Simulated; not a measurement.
# ZnCd2K4, PBE: a self-consistent calculation at fixed positions

Program: an electronic-structure code (development build), plane waves with its own PAW datasets. The cell is a known structure type with other elements put in, then strained and with its atoms displaced. It was generated, and needn't be a real material.

## Input

Lengths are in Å, energies in eV and positions fractional. Keys for the starting density, mixing and convergence are left out.

```yaml
crystal:
  lattice:
    - [5.895239, 0.027872, -0.098745]
    - [-2.923481, 4.946616, 0.182157]
    - [-0.167773, -3.071512, 8.329429]
  atoms:
    - { symbol: Zn, position: [0.011111, 0.019343, 0.007638] }
    - { symbol: Cd, position: [0.092596, 0.181029, 0.251538] }
    - { symbol: Cd, position: [0.912697, 0.836748, 0.751017] }
    - { symbol: K, position: [0.395365, 0.785426, 0.167152] }
    - { symbol: K, position: [0.608907, 0.244917, 0.831379] }
    - { symbol: K, position: [0.198902, 0.406044, 0.623301] }
    - { symbol: K, position: [0.788409, 0.576181, 0.373371] }
kpoints:
  mp_grid: { grid: [4, 4, 2], shift: [0.0, 0.5, 0.5] }
magnetization:
  spin_polarized: false
scf:
  occupations: { method: fermi_dirac }
  lower_state_search: "off"
hamiltonian:
  pseudopotentials: { kind: paw }
  xc: pbe
basis:
  ecutwfc: 420
```

## Result

- Free energy: -25975.8624 eV per cell, -3710.8375 eV per atom (its zero depends on the PAW datasets)
- Energy extrapolated to zero smearing: -25975.7651 eV per cell
- Valence electrons: 88
- k-points at the start of the run: 16
- Spin: not polarised

Electrons near each atom are the smooth valence density's integral over a sphere (radii in Å: Zn 1.40, Cd 1.40, K 1.40). The spheres may overlap, only waves up to 11 Å⁻¹ are summed, and the values aren't ionic charges.

| Atom | Electrons |
|---|---|
| Zn 1 | 12.00 |
| Cd 2 | 19.09 |
| Cd 3 | 18.97 |
| K 4 | 7.86 |
| K 5 | 7.86 |
| K 6 | 7.87 |
| K 7 | 7.86 |

Long-wave Fourier components of the smooth valence density, as its integral over the cell times exp(-iG·r), in electrons:

| h k l | d, Å | Re | Im |
|---|---|---|---|
| 0 0 1 | 8.405 | 7.87 | -0.64 |
| 1 -1 0 | 4.998 | 33.8 | 0.84 |
| 1 0 0 | 4.987 | 32.3 | -0.91 |
| 0 1 -1 | 4.812 | 32.6 | -0.95 |
| 1 0 -1 | 4.723 | 18.5 | -0.77 |
| 0 1 0 | 4.700 | 16.0 | -2.91 |
| 1 -1 1 | 4.589 | 18.4 | 0.90 |
| 0 0 2 | 4.202 | -28.8 | -0.50 |
| 1 -1 -1 | 4.053 | -11.7 | -0.87 |
| 1 0 1 | 3.956 | -12.8 | -0.32 |
| 0 1 -2 | 3.795 | -10.0 | 1.70 |
| 0 1 1 | 3.636 | 4.59 | -0.10 |
| 1 0 -2 | 3.586 | 5.78 | 0.22 |
| 1 -1 2 | 3.466 | 5.27 | 0.05 |

This state isn't known to be the ground state.
